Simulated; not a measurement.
# Rb2MoCl4, LDA with spin-orbit coupling: a self-consistent calculation at fixed positions

Program: an electronic-structure code (development build), plane waves with its own PAW datasets. The cell is a known structure type with other elements put in, at an estimated volume. It was generated, and needn't be a real material.

## Input

Lengths are in Å, energies in eV and positions fractional. Keys for the starting density, mixing and convergence are left out.

```yaml
crystal:
  lattice:
    - [0.0, 5.18103692, 0.0]
    - [5.18103692, 0.0, 0.0]
    - [2.59051896, 2.59051896, -7.94435736]
  atoms:
    - { symbol: Rb, position: [0.362, 0.362, 0.276] }
    - { symbol: Rb, position: [0.638, 0.638, 0.724] }
    - { symbol: Mo, position: [0.0, 0.0, 0.0], spin: 2, spin_axis: [0.0, 1.0, 0.0] }
    - { symbol: Cl, position: [0.6544, 0.1544, 0.6912] }
    - { symbol: Cl, position: [0.1544, 0.6544, 0.6912] }
    - { symbol: Cl, position: [0.3456, 0.8456, 0.3088] }
    - { symbol: Cl, position: [0.8456, 0.3456, 0.3088] }
kpoints:
  mp_grid: { grid: [4, 4, 3], shift: [0.0, 0.0, 0.0] }
magnetization:
  noncollinear: true
  spin_orbit: true
scf:
  occupations: { method: cold, width: 0.018 }
hamiltonian:
  pseudopotentials: { kind: paw_fr }
  xc: lda
basis:
  ecutwfc: 420
```

## Result

- Free energy: -15360.7944 eV per cell, -2194.3992 eV per atom (its zero depends on the PAW datasets)
- Energy extrapolated to zero smearing: -15360.7947 eV per cell
- Valence electrons: 60
- k-points at the start of the run: 26
- Spin: spinor wavefunctions
- Total spin moment of the cell: about (2.7, 3.0, 0.4) μB

Electrons near each atom are the smooth valence density's integral over a sphere (radii in Å: Rb 1.40, Mo 1.40, Cl 1.28). The spheres may overlap, only waves up to 11 Å⁻¹ are summed, and the values aren't ionic charges. The spin moments are the program's own, under a smooth weight round each atom that overlaps its neighbours', so an atom can show some of a neighbour's spin and they needn't add up to the total.

| Atom | Electrons | Spin moment (x, y, z), μB |
|---|---|---|
| Rb 1 | 7.71 | -0.02, -0.02, 0.00 |
| Rb 2 | 7.71 | -0.02, -0.02, 0.00 |
| Mo 3 | 11.97 | 1.99, 2.19, 0.32 |
| Cl 4 | 6.18 | -0.06, -0.07, -0.01 |
| Cl 5 | 6.18 | -0.06, -0.06, -0.01 |
| Cl 6 | 6.18 | -0.06, -0.07, -0.01 |
| Cl 7 | 6.18 | -0.06, -0.06, -0.01 |

Long-wave Fourier components of the smooth valence density, as its integral over the cell times exp(-iG·r), in electrons:

| h k l | d, Å | Re | Im |
|---|---|---|---|
| 0 0 1 | 7.944 | 0.58 | 0.00 |
| 0 1 0 | 4.926 | 2.39 | 0.00 |
| 0 1 1 | 4.926 | 2.40 | 0.00 |
| 1 0 0 | 4.926 | 2.39 | 0.00 |
| 1 0 1 | 4.926 | 2.39 | 0.00 |
| 0 0 2 | 3.972 | -15.5 | 0.00 |
| 0 1 -1 | 3.704 | 18.2 | 0.00 |
| 1 0 2 | 3.704 | 18.2 | 0.00 |
| 0 1 2 | 3.704 | 18.2 | 0.00 |
| 1 0 -1 | 3.704 | 18.2 | 0.00 |
| 1 1 1 | 3.663 | 1.59 | 0.00 |
| 1 -1 0 | 3.663 | 1.60 | 0.00 |
| 1 -1 1 | 3.327 | 12.6 | 0.00 |
| 1 -1 -1 | 3.327 | 12.6 | 0.00 |

This state isn't known to be the ground state.
